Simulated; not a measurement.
# Os4Se6, r2SCAN: a self-consistent calculation at fixed positions

Program: an electronic-structure code (development build), plane waves with its own PAW datasets. The cell is a known structure type with other elements put in, at an estimated volume. It was generated, and needn't be a real material.

## Input

Lengths are in Å, energies in eV and positions fractional. Keys for the starting density, mixing and convergence are left out.

```yaml
crystal:
  lattice:
    - [0.0, 3.54583696, 0.0]
    - [6.35493764, -1.77291848, 0.0]
    - [0.77135758, 0.0, -8.81665108]
  atoms:
    - { symbol: Os, position: [0.205, 0.41, 0.855] }
    - { symbol: Os, position: [0.795, 0.59, 0.145] }
    - { symbol: Os, position: [0.615, 0.23, 0.555] }
    - { symbol: Os, position: [0.385, 0.77, 0.445] }
    - { symbol: Se, position: [0.032, 0.064, 0.718] }
    - { symbol: Se, position: [0.968, 0.936, 0.282] }
    - { symbol: Se, position: [0.78, 0.56, 0.663] }
    - { symbol: Se, position: [0.22, 0.44, 0.337] }
    - { symbol: Se, position: [0.375, 0.75, 0.966] }
    - { symbol: Se, position: [0.625, 0.25, 0.034] }
kpoints:
  mp_grid: { grid: [5, 3, 2], shift: [0.5, 0.0, 0.5] }
magnetization:
  spin_polarized: false
scf:
  occupations: { method: fermi_dirac }
  lower_state_search: "off"
hamiltonian:
  pseudopotentials: { kind: paw }
  xc: r2scan
basis:
  ecutwfc: 500
```

## Result

- Free energy: -78454.8250 eV per cell, -7845.4825 eV per atom (its zero depends on the PAW datasets)
- Energy extrapolated to zero smearing: -78454.6161 eV per cell
- Valence electrons: 160
- k-points at the start of the run: 15
- Spin: not polarised

Electrons near each atom are the smooth valence density's integral over a sphere (radii in Å: Os 1.40, Se 1.40). The spheres may overlap, only waves up to 11 Å⁻¹ are summed, and the values aren't ionic charges.

| Atom | Electrons |
|---|---|
| Os 1 | 14.89 |
| Os 2 | 14.89 |
| Os 3 | 14.79 |
| Os 4 | 14.79 |
| Se 5 | 15.15 |
| Se 6 | 15.15 |
| Se 7 | 15.28 |
| Se 8 | 15.28 |
| Se 9 | 15.18 |
| Se 10 | 15.18 |

Long-wave Fourier components of the smooth valence density, as its integral over the cell times exp(-iG·r), in electrons:

| h k l | d, Å | Re | Im |
|---|---|---|---|
| 0 0 1 | 8.817 | -1.92 | 0.00 |
| 0 1 0 | 6.331 | -20.2 | 0.00 |
| 0 1 1 | 5.369 | 7.63 | 0.00 |
| 0 1 -1 | 4.942 | -23.7 | 0.00 |
| 0 0 2 | 4.408 | 0.31 | 0.00 |
| 0 1 2 | 3.775 | -12.0 | 0.00 |
| 0 1 -2 | 3.478 | 4.56 | 0.00 |
| 1 0 0 | 3.414 | 1.07 | 0.00 |
| 1 -1 0 | 3.414 | 1.07 | 0.00 |
| 1 0 1 | 3.209 | -6.03 | 0.00 |
| 1 -1 -1 | 3.209 | -6.03 | 0.00 |
| 0 2 0 | 3.165 | -0.97 | 0.00 |
| 1 0 -1 | 3.159 | -4.41 | 0.00 |
| 1 -1 1 | 3.159 | -4.41 | 0.00 |

This state isn't known to be the ground state.
